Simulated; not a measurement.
# F6TiPb2K, ωPBEh: a self-consistent calculation at fixed positions

Program: an electronic-structure code (development build), plane waves with its own PAW datasets. The cell is a known structure type with other elements put in, then strained and with its atoms displaced. It was generated, and needn't be a real material.

## Input

Lengths are in Å, energies in eV and positions fractional. Keys for the starting density, mixing and convergence are left out.

```yaml
crystal:
  lattice:
    - [0.052085, 4.366635, 4.292572]
    - [4.414084, 0.01524, 4.329417]
    - [4.421748, 4.411144, 0.007576]
  atoms:
    - { symbol: F, position: [0.789891, 0.246448, 0.21866] }
    - { symbol: F, position: [0.178968, 0.765725, 0.25794] }
    - { symbol: F, position: [0.229154, 0.762469, 0.76338] }
    - { symbol: F, position: [0.837553, 0.182644, 0.785143] }
    - { symbol: F, position: [0.210743, 0.251389, 0.757114] }
    - { symbol: F, position: [0.784624, 0.787484, 0.280863] }
    - { symbol: Ti, position: [0.000791, 0.040269, 0.988524] }
    - { symbol: Pb, position: [0.218468, 0.199793, 0.284866] }
    - { symbol: Pb, position: [0.754307, 0.78721, 0.749223] }
    - { symbol: K, position: [0.493668, 0.479168, 0.514701] }
kpoints:
  mp_grid: { grid: [2, 2, 2], shift: [0, 0, 0] }
magnetization:
  spin_polarized: false
scf:
  occupations: { method: fermi_dirac }
hamiltonian:
  pseudopotentials: { kind: paw }
  xc: wpbeh
total_charge: -1
basis:
  ecutwfc: 420
```

## Result

The hybrid ran on the mesh above. Its free energy and density were then corrected to a 4×4×4 mesh, by adding the change that a PBE run showed between the two meshes.

- Free energy: -32681.1461 eV per cell, -3268.1146 eV per atom (its zero depends on the PAW datasets)
- Valence electrons: 92
- k-points at the start of the run: 8
- Spin: not polarised

Electrons near each atom are the smooth valence density's integral over a sphere (radii in Å: F 0.96, Ti 1.40, Pb 1.40, K 1.40). The spheres may overlap, only waves up to 11 Å⁻¹ are summed, and the values aren't ionic charges.

| Atom | Electrons |
|---|---|
| F 1 | 6.78 |
| F 2 | 6.76 |
| F 3 | 6.73 |
| F 4 | 6.90 |
| F 5 | 6.82 |
| F 6 | 6.74 |
| Ti 7 | 12.65 |
| Pb 8 | 11.90 |
| Pb 9 | 11.89 |
| K 10 | 8.06 |

Long-wave Fourier components of the smooth valence density, as its integral over the cell times exp(-iG·r), in electrons:

| h k l | d, Å | Re | Im |
|---|---|---|---|
| 1 1 1 | 5.062 | 5.67 | -3.76 |
| 0 0 1 | 5.051 | 2.04 | 1.57 |
| 0 1 0 | 5.040 | 13.5 | -2.59 |
| 1 0 0 | 4.983 | 16.4 | -0.60 |
| 0 1 1 | 4.391 | 7.72 | -3.03 |
| 1 0 1 | 4.381 | 9.58 | 1.27 |
| 1 1 0 | 4.307 | 9.54 | -1.91 |
| 1 1 2 | 3.123 | 16.0 | -4.33 |
| 1 2 1 | 3.091 | 15.5 | 4.28 |
| 0 1 -1 | 3.082 | 15.9 | -3.03 |
| 1 -1 0 | 3.080 | 19.5 | 5.54 |
| 2 1 1 | 3.061 | 21.0 | 2.11 |
| 1 0 -1 | 3.059 | 15.4 | 3.51 |
| 1 2 2 | 2.659 | 12.0 | -5.76 |

This state isn't known to be the ground state.
